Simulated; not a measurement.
# Ru2O4, PBE: a self-consistent calculation at fixed positions

Program: an electronic-structure code (development build), plane waves with its own PAW datasets. The cell matches entry 1538150 of the Crystallography Open Database, at 1.018 times its volume per atom.

## Input

Lengths are in Å, energies in eV and positions fractional. Keys for the starting density, mixing and convergence are left out.

```yaml
crystal:
  lattice:
    - [4.547712, 0.0, 0.0]
    - [0.0, 4.547712, 0.0]
    - [0.0, 0.0, 3.135104]
  atoms:
    - { symbol: Ru, position: [0.0, 0.0, 0.0] }
    - { symbol: Ru, position: [0.5, 0.5, 0.5] }
    - { symbol: O, position: [0.31, 0.31, 0.0] }
    - { symbol: O, position: [0.19, 0.81, 0.5] }
    - { symbol: O, position: [0.69, 0.69, 0.0] }
    - { symbol: O, position: [0.81, 0.19, 0.5] }
kpoints:
  mp_grid: { grid: [4, 4, 6], shift: [0.0, 0.0, 0.0] }
magnetization:
  spin_polarized: false
scf:
  occupations: { method: fermi_dirac }
  lower_state_search: "off"
hamiltonian:
  pseudopotentials: { kind: paw }
  xc: pbe
basis:
  ecutwfc: 420
```

## Result

- Free energy: -14023.4078 eV per cell, -2337.2346 eV per atom (its zero depends on the PAW datasets)
- Energy extrapolated to zero smearing: -14023.3416 eV per cell
- Valence electrons: 56
- k-points at the start of the run: 24
- Spin: not polarised

Electrons near each atom are the smooth valence density's integral over a sphere (radii in Å: Ru 1.40, O 0.95). The spheres may overlap, only waves up to 11 Å⁻¹ are summed, and the values aren't ionic charges.

| Atom | Electrons |
|---|---|
| Ru 1 | 15.70 |
| Ru 2 | 15.70 |
| O 3 | 5.71 |
| O 4 | 5.71 |
| O 5 | 5.71 |
| O 6 | 5.71 |

Long-wave Fourier components of the smooth valence density, as its integral over the cell times exp(-iG·r), in electrons:

| h k l | d, Å | Re | Im |
|---|---|---|---|
| 1 1 0 | 3.216 | 22.5 | 0.00 |
| 1 -1 0 | 3.216 | 22.5 | 0.00 |
| 0 1 1 | 2.581 | 10.6 | 0.00 |
| 0 1 -1 | 2.581 | 10.6 | 0.00 |
| 1 0 1 | 2.581 | 10.6 | 0.00 |
| 1 0 -1 | 2.581 | 10.6 | 0.00 |
| 0 2 0 | 2.274 | 3.90 | 0.00 |
| 2 0 0 | 2.274 | 3.90 | 0.00 |
| 1 1 1 | 2.245 | -11.8 | 0.00 |
| 1 1 -1 | 2.245 | -11.8 | 0.00 |
| 1 -1 1 | 2.245 | 11.8 | 0.00 |
| 1 -1 -1 | 2.245 | 11.8 | 0.00 |
| 1 2 0 | 2.034 | 7.88 | 0.00 |
| 1 -2 0 | 2.034 | -7.88 | 0.00 |

This state isn't known to be the ground state.
